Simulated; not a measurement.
# S5Rh2Na5, a composed functional: a self-consistent calculation at fixed positions

Program: an electronic-structure code (development build), plane waves with its own PAW datasets. The cell is a known structure type with other elements put in, then strained and with its atoms displaced. It was generated, and needn't be a real material.

## Input

Lengths are in Å, energies in eV and positions fractional. Keys for the starting density, mixing and convergence are left out.

```yaml
crystal:
  lattice:
    - [0.007635, -0.043289, 6.086495]
    - [4.501971, -4.455407, 3.080692]
    - [4.451522, 4.412593, -3.069464]
  atoms:
    - { symbol: S, position: [0.001193, 0.288224, 0.326784] }
    - { symbol: S, position: [0.318758, 0.681863, 0.311152] }
    - { symbol: S, position: [0.98793, 0.727816, 0.689153] }
    - { symbol: S, position: [0.630413, 0.346715, 0.638753] }
    - { symbol: Rh, position: [0.706305, 0.53004, 0.460845] }
    - { symbol: Rh, position: [0.232445, 0.489918, 0.51482] }
    - { symbol: S, position: [0.504665, 0.031663, 0.98297] }
    - { symbol: Na, position: [0.975203, 0.007948, 0.004663] }
    - { symbol: Na, position: [0.503773, 0.987999, 0.437034] }
    - { symbol: Na, position: [0.537484, 0.533169, 0.9714] }
    - { symbol: Na, position: [0.107647, 0.00192, 0.55032] }
    - { symbol: Na, position: [0.084451, 0.446039, 0.01822] }
kpoints:
  mp_grid: { grid: [4, 3, 3], shift: [0.5, 0.0, 0.0] }
magnetization:
  spin_polarized: false
scf:
  occupations: { method: fermi_dirac }
  lower_state_search: "off"
hamiltonian:
  pseudopotentials: { kind: paw }
  xc: { exchange: { rpbe: 0.33, rpw86: 0.67 }, correlation: vwn5 }
basis:
  ecutwfc: 420
```

## Result

- Free energy: -25150.3992 eV per cell, -2095.8666 eV per atom (its zero depends on the PAW datasets)
- Energy extrapolated to zero smearing: -25150.2980 eV per cell
- Valence electrons: 109
- k-points at the start of the run: 18
- Spin: not polarised

Electrons near each atom are the smooth valence density's integral over a sphere (radii in Å: S 1.32, Rh 1.40, Na 1.40). The spheres may overlap, only waves up to 11 Å⁻¹ are summed, and the values aren't ionic charges.

| Atom | Electrons |
|---|---|
| S 1 | 5.63 |
| S 2 | 6.01 |
| S 3 | 5.50 |
| S 4 | 5.98 |
| Rh 5 | 16.91 |
| Rh 6 | 16.85 |
| S 7 | 5.22 |
| Na 8 | 8.34 |
| Na 9 | 8.39 |
| Na 10 | 8.33 |
| Na 11 | 8.41 |
| Na 12 | 8.28 |

Long-wave Fourier components of the smooth valence density, as its integral over the cell times exp(-iG·r), in electrons:

| h k l | d, Å | Re | Im |
|---|---|---|---|
| 0 1 0 | 6.315 | -22.8 | 0.50 |
| 0 0 1 | 6.255 | -24.8 | -2.63 |
| 1 1 -1 | 5.044 | 12.7 | -0.06 |
| 1 1 0 | 5.039 | 6.45 | -4.72 |
| 1 0 -1 | 5.028 | 5.87 | 1.08 |
| 1 0 0 | 4.977 | 2.18 | -6.45 |
| 0 1 1 | 4.477 | 11.7 | -1.84 |
| 0 1 -1 | 4.412 | 13.3 | -4.41 |
| 1 2 0 | 3.361 | -0.95 | 2.32 |
| 1 2 -1 | 3.348 | -4.79 | 10.6 |
| 1 0 -2 | 3.336 | 5.35 | 8.96 |
| 1 -1 -1 | 3.334 | -4.79 | 2.57 |
| 1 1 -2 | 3.327 | -12.0 | 2.22 |
| 1 1 1 | 3.322 | -5.04 | 8.95 |

This state isn't known to be the ground state.
